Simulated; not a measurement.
# Rb2KF6V, PBE: a self-consistent calculation at fixed positions

Program: an electronic-structure code (development build), plane waves with its own PAW datasets. The cell is strained, with displaced atoms. It was generated, and needn't be a real material.

## Input

Lengths are in Å, energies in eV and positions fractional. Keys for the starting density, mixing and convergence are left out.

```yaml
crystal:
  lattice:
    - [-0.013778, 4.416155, 4.405328]
    - [4.40086, 0.016324, 4.375226]
    - [4.452857, 4.438049, -0.035673]
  atoms:
    - { symbol: Rb, position: [0.231638, 0.253844, 0.232575] }
    - { symbol: Rb, position: [0.788203, 0.723659, 0.75876] }
    - { symbol: K, position: [0.466278, 0.516391, 0.500297] }
    - { symbol: F, position: [0.823304, 0.175934, 0.217106] }
    - { symbol: F, position: [0.207352, 0.797554, 0.213289] }
    - { symbol: F, position: [0.218911, 0.750096, 0.784875] }
    - { symbol: F, position: [0.819523, 0.215894, 0.755985] }
    - { symbol: F, position: [0.242683, 0.232181, 0.80192] }
    - { symbol: F, position: [0.812933, 0.741733, 0.225868] }
    - { symbol: V, position: [0.989024, 0.997641, 0.00678] }
kpoints:
  mp_grid: { grid: [4, 4, 4], shift: [0.5, 0.0, 0.5] }
magnetization:
  spin_polarized: false
scf:
  occupations: { method: fermi_dirac, width: 0.0572 }
  lower_state_search: "off"
hamiltonian:
  pseudopotentials: { kind: paw }
  xc: pbe
basis:
  ecutwfc: 420
```

## Result

- Free energy: -15845.1567 eV per cell, -1584.5157 eV per atom (its zero depends on the PAW datasets)
- Energy extrapolated to zero smearing: -15845.0529 eV per cell
- Valence electrons: 82
- k-points at the start of the run: 32
- Spin: not polarised

Electrons near each atom are the smooth valence density's integral over a sphere (radii in Å: Rb 1.40, K 1.40, F 0.96, V 1.40). The spheres may overlap, only waves up to 11 Å⁻¹ are summed, and the values aren't ionic charges.

| Atom | Electrons |
|---|---|
| Rb 1 | 7.46 |
| Rb 2 | 7.45 |
| K 3 | 8.00 |
| F 4 | 6.79 |
| F 5 | 6.75 |
| F 6 | 6.71 |
| F 7 | 6.73 |
| F 8 | 6.71 |
| F 9 | 6.72 |
| V 10 | 13.43 |

Long-wave Fourier components of the smooth valence density, as its integral over the cell times exp(-iG·r), in electrons:

| h k l | d, Å | Re | Im |
|---|---|---|---|
| 0 0 1 | 5.146 | 12.3 | -0.44 |
| 1 0 0 | 5.112 | 17.6 | -2.47 |
| 1 1 1 | 5.091 | 6.10 | -0.33 |
| 0 1 0 | 5.066 | 9.01 | 1.42 |
| 0 1 1 | 4.433 | 18.7 | -4.10 |
| 1 0 1 | 4.419 | 18.6 | -3.17 |
| 1 1 0 | 4.408 | 17.5 | 2.27 |
| 1 0 -1 | 3.149 | 13.5 | 1.38 |
| 1 1 2 | 3.143 | 11.8 | -3.48 |
| 0 1 -1 | 3.123 | 12.2 | 2.60 |
| 2 1 1 | 3.119 | 13.0 | 6.85 |
| 1 -1 0 | 3.116 | 14.3 | 1.94 |
| 1 2 1 | 3.103 | 12.3 | -1.67 |
| 0 1 2 | 2.689 | 0.97 | -1.96 |

This state isn't known to be the ground state.
